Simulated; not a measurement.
# V6Si2, PBE with spin-orbit coupling: a self-consistent calculation at fixed positions

Program: an electronic-structure code (development build), plane waves with its own PAW datasets. The cell is a known structure type with other elements put in, at an estimated volume. It was generated, and needn't be a real material.

## Input

Lengths are in Å, energies in eV and positions fractional. Keys for the starting density, mixing and convergence are left out.

```yaml
crystal:
  lattice:
    - [2.91098746, 2.91098746, 5.82197491]
    - [-2.91098746, 2.91098746, 0.0]
    - [2.91098746, 2.91098746, 0.0]
  atoms:
    - { symbol: V, position: [0.0, 0.5, 0.5], spin: 2, spin_axis: [0.98309, 0.11595, 0.14173] }
    - { symbol: V, position: [0.5, 0.0, 0.5], spin: 2, spin_axis: [0.98309, 0.11595, 0.14173] }
    - { symbol: V, position: [0.25, 0.0, 0.25], spin: 2, spin_axis: [0.98309, 0.11595, 0.14173] }
    - { symbol: V, position: [0.75, 0.5, 0.25], spin: 2, spin_axis: [0.98309, 0.11595, 0.14173] }
    - { symbol: V, position: [0.25, 0.5, 0.75], spin: 2, spin_axis: [0.98309, 0.11595, 0.14173] }
    - { symbol: V, position: [0.75, 0.0, 0.75], spin: 2, spin_axis: [0.98309, 0.11595, 0.14173] }
    - { symbol: Si, position: [0.0, 0.0, 0.0] }
    - { symbol: Si, position: [0.5, 0.5, 0.0] }
kpoints:
  mp_grid: { grid: [3, 5, 5], shift: [0.0, 0.5, 0.5] }
magnetization:
  noncollinear: true
  spin_orbit: true
scf:
  occupations: { method: gaussian, width: 0.0171 }
hamiltonian:
  pseudopotentials: { kind: paw_fr }
  xc: pbe
basis:
  ecutwfc: 420
```

## Result

- Free energy: -18748.9229 eV per cell, -2343.6154 eV per atom (its zero depends on the PAW datasets)
- Energy extrapolated to zero smearing: -18748.9226 eV per cell
- Valence electrons: 86
- k-points at the start of the run: 38
- Spin: spinor wavefunctions, with every site's spin moment under 0.01 μB

Electrons near each atom are the smooth valence density's integral over a sphere (radii in Å: V 1.40, Si 1.40). The spheres may overlap, only waves up to 11 Å⁻¹ are summed, and the values aren't ionic charges.

| Atom | Electrons |
|---|---|
| V 1 | 12.76 |
| V 2 | 12.76 |
| V 3 | 12.74 |
| V 4 | 12.74 |
| V 5 | 12.74 |
| V 6 | 12.74 |
| Si 7 | 3.93 |
| Si 8 | 3.93 |

Long-wave Fourier components of the smooth valence density, as its integral over the cell times exp(-iG·r), in electrons:

| h k l | d, Å | Re | Im |
|---|---|---|---|
| 1 1 0 | 3.361 | -15.2 | 0.00 |
| 1 -1 0 | 3.361 | -15.2 | 0.00 |
| 2 0 1 | 3.361 | -15.2 | 0.00 |
| 0 0 1 | 3.361 | -15.2 | 0.00 |
| 1 1 1 | 2.911 | -14.4 | 0.00 |
| 1 -1 1 | 2.911 | -14.4 | 0.00 |
| 2 0 0 | 2.911 | -14.4 | 0.00 |
| 0 2 0 | 2.058 | 35.3 | 0.00 |
| 2 0 2 | 2.058 | 35.3 | 0.00 |
| 1 1 -1 | 2.058 | 35.3 | 0.00 |
| 1 -1 -1 | 2.058 | 35.3 | 0.00 |
| 3 1 1 | 2.058 | 35.3 | 0.00 |
| 3 -1 1 | 2.058 | 35.3 | 0.00 |
| 0 2 1 | 1.755 | -9.86 | 0.00 |

This state isn't known to be the ground state.
